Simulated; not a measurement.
# Tm2Ga4, a composed functional: a self-consistent calculation at fixed positions

Program: an electronic-structure code (development build), plane waves with its own PAW datasets. The cell is a known structure type with other elements put in, at an estimated volume. It was generated, and needn't be a real material.

## Input

Lengths are in Å, energies in eV and positions fractional. Keys for the starting density, mixing and convergence are left out.

```yaml
crystal:
  lattice:
    - [0.0, 3.857629, 3.857629]
    - [3.857629, 0.0, 3.857629]
    - [3.857629, 3.857629, 0.0]
  atoms:
    - { symbol: Tm, position: [0.0, 0.0, 0.0] }
    - { symbol: Tm, position: [0.25, 0.25, 0.25] }
    - { symbol: Ga, position: [0.625, 0.625, 0.625] }
    - { symbol: Ga, position: [0.125, 0.625, 0.625] }
    - { symbol: Ga, position: [0.625, 0.625, 0.125] }
    - { symbol: Ga, position: [0.625, 0.125, 0.625] }
kpoints:
  mp_grid: { grid: [4, 4, 4], shift: [0.0, 0.0, 0.0] }
magnetization:
  spin_polarized: false
scf:
  occupations: { method: fermi_dirac }
  lower_state_search: standard
hamiltonian:
  pseudopotentials: { kind: paw }
  xc: { exchange: r2scan, correlation: pbe }
basis:
  ecutwfc: 500
```

## Result

- Free energy: -41001.7333 eV per cell, -6833.6222 eV per atom (its zero depends on the PAW datasets)
- Energy extrapolated to zero smearing: -41001.4207 eV per cell
- Valence electrons: 98
- k-points at the start of the run: 36 (the crystal's symmetry wasn't imposed)
- Spin: not polarised

Electrons near each atom are the smooth valence density's integral over a sphere (radii in Å: Tm 1.40, Ga 1.40). The spheres may overlap, only waves up to 11 Å⁻¹ are summed, and the values aren't ionic charges.

| Atom | Electrons |
|---|---|
| Tm 1 | 20.87 |
| Tm 2 | 20.87 |
| Ga 3 | 12.19 |
| Ga 4 | 12.19 |
| Ga 5 | 12.19 |
| Ga 6 | 12.19 |

Long-wave Fourier components of the smooth valence density, as the integral over the cell of the density times exp(-iG·r), in electrons:

| h k l | d, Å | Re | Im |
|---|---|---|---|
| 0 1 0 | 4.454 | 3.52 | -3.52 |
| 1 0 0 | 4.454 | 3.52 | -3.52 |
| 1 1 1 | 4.454 | 3.52 | 3.52 |
| 0 0 1 | 4.454 | 3.52 | -3.52 |
| 1 -1 0 | 2.728 | 29.6 | 0.00 |
| 1 2 1 | 2.728 | 29.6 | 0.00 |
| 2 1 1 | 2.728 | 29.6 | 0.00 |
| 0 1 -1 | 2.728 | 29.6 | 0.00 |
| 1 0 -1 | 2.728 | 29.6 | 0.00 |
| 1 1 2 | 2.728 | 29.6 | 0.00 |
| 1 2 0 | 2.326 | 24.3 | 24.3 |
| 1 -1 1 | 2.326 | 24.3 | -24.3 |
| 1 -1 -1 | 2.326 | 24.3 | 24.3 |
| 2 1 0 | 2.326 | 24.3 | 24.3 |

This state isn't known to be the ground state. Spin polarisation was switched off, and a magnetic state may lie much lower.
